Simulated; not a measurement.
# YV2O8K3, a composed functional +U: a self-consistent calculation at fixed positions

Program: an electronic-structure code (development build), plane waves with its own PAW datasets. The cell is strained, with displaced atoms. It was generated, and needn't be a real material.

## Input

Lengths are in Å, energies in eV and positions fractional. Keys for the starting density, mixing and convergence are left out.

```yaml
crystal:
  lattice:
    - [5.88917671, -0.02237213, 0.09423137]
    - [-2.9639632, 5.22971452, -0.01793318]
    - [0.12208362, 0.04365697, 7.67397396]
  atoms:
    - { symbol: "Y", position: [0.99886039, 0.00128529, 0.50039328] }
    - { symbol: V, position: [0.66163331, 0.332444, 0.74646974] }
    - { symbol: V, position: [0.33626172, 0.66783119, 0.25477504] }
    - { symbol: O, position: [0.66812011, 0.33259375, 0.96289846] }
    - { symbol: O, position: [0.337165, 0.66623296, 0.04103367] }
    - { symbol: O, position: [0.34831971, 0.1732791, 0.67441381] }
    - { symbol: O, position: [0.82726931, 0.17851082, 0.67552961] }
    - { symbol: O, position: [0.82062752, 0.64690882, 0.67642014] }
    - { symbol: O, position: [0.17266515, 0.34634628, 0.32383156] }
    - { symbol: O, position: [0.17245503, 0.82478722, 0.32558637] }
    - { symbol: O, position: [0.65093156, 0.82789022, 0.32520485] }
    - { symbol: K, position: [0.67012804, 0.33561617, 0.29075558] }
    - { symbol: K, position: [0.3311781, 0.66437677, 0.70918947] }
    - { symbol: K, position: [0.99855491, 0.99661301, 0.00121182] }
kpoints:
  mp_grid: { grid: [4, 4, 3], shift: [0.5, 0.5, 0.5] }
magnetization:
  spin_polarized: false
scf:
  occupations: { method: fermi_dirac, width: 0.1082 }
  lower_state_search: "off"
hamiltonian:
  pseudopotentials: { kind: paw }
  xc:
    exchange: { pbe: { weight: 1.0, kappa: 0.626, mu: 0.1862 } }
    correlation: pbe
  hubbard:
    projectors: all-electron-ortho-atomic
    sites: [{ species: V, l: d, u_eff: 1.53 }]
basis:
  ecutwfc: 420
```

## Result

- Free energy: -18734.9264 eV per cell, -1338.2090 eV per atom (its zero depends on the PAW datasets)
- Energy extrapolated to zero smearing: -18734.9264 eV per cell
- Valence electrons: 112
- k-points at the start of the run: 24
- Spin: not polarised

Electrons near each atom are the smooth valence density's integral over a sphere (radii in Å: Y 1.40, V 1.40, O 0.95, K 1.40). The spheres may overlap, only waves up to 11 Å⁻¹ are summed, and the values aren't ionic charges.

| Atom | Electrons |
|---|---|
| Y 1 | 9.04 |
| V 2 | 14.97 |
| V 3 | 14.93 |
| O 4 | 5.68 |
| O 5 | 5.70 |
| O 6 | 5.73 |
| O 7 | 5.74 |
| O 8 | 5.72 |
| O 9 | 5.71 |
| O 10 | 5.73 |
| O 11 | 5.73 |
| K 12 | 7.85 |
| K 13 | 7.85 |
| K 14 | 7.79 |

Eigenvalues of the Hubbard occupation matrices (for one spin):

- V 2 3d: 0.30 0.31 0.35 0.35 0.38
- V 3 3d: 0.30 0.31 0.35 0.35 0.38

Long-wave Fourier components of the smooth valence density, as its integral over the cell times exp(-iG·r), in electrons:

| h k l | d, Å | Re | Im |
|---|---|---|---|
| 0 0 1 | 7.671 | -10.6 | -0.17 |
| 0 1 0 | 5.218 | -4.66 | -0.16 |
| 1 -1 0 | 5.144 | -4.24 | 0.05 |
| 1 0 0 | 5.110 | -4.80 | 0.27 |
| 0 1 1 | 4.338 | 12.4 | -0.10 |
| 1 0 1 | 4.320 | -23.2 | -0.04 |
| 1 -1 1 | 4.317 | 12.6 | -0.04 |
| 0 1 -1 | 4.292 | -23.5 | 0.41 |
| 1 -1 -1 | 4.229 | -23.4 | -0.25 |
| 1 0 -1 | 4.189 | 11.7 | 0.44 |
| 0 0 2 | 3.835 | -25.9 | -0.16 |
| 1 0 2 | 3.118 | 17.4 | 0.34 |
| 1 -1 2 | 3.108 | 17.7 | -0.14 |
| 0 1 2 | 3.107 | 17.8 | 0.25 |

This state isn't known to be the ground state.
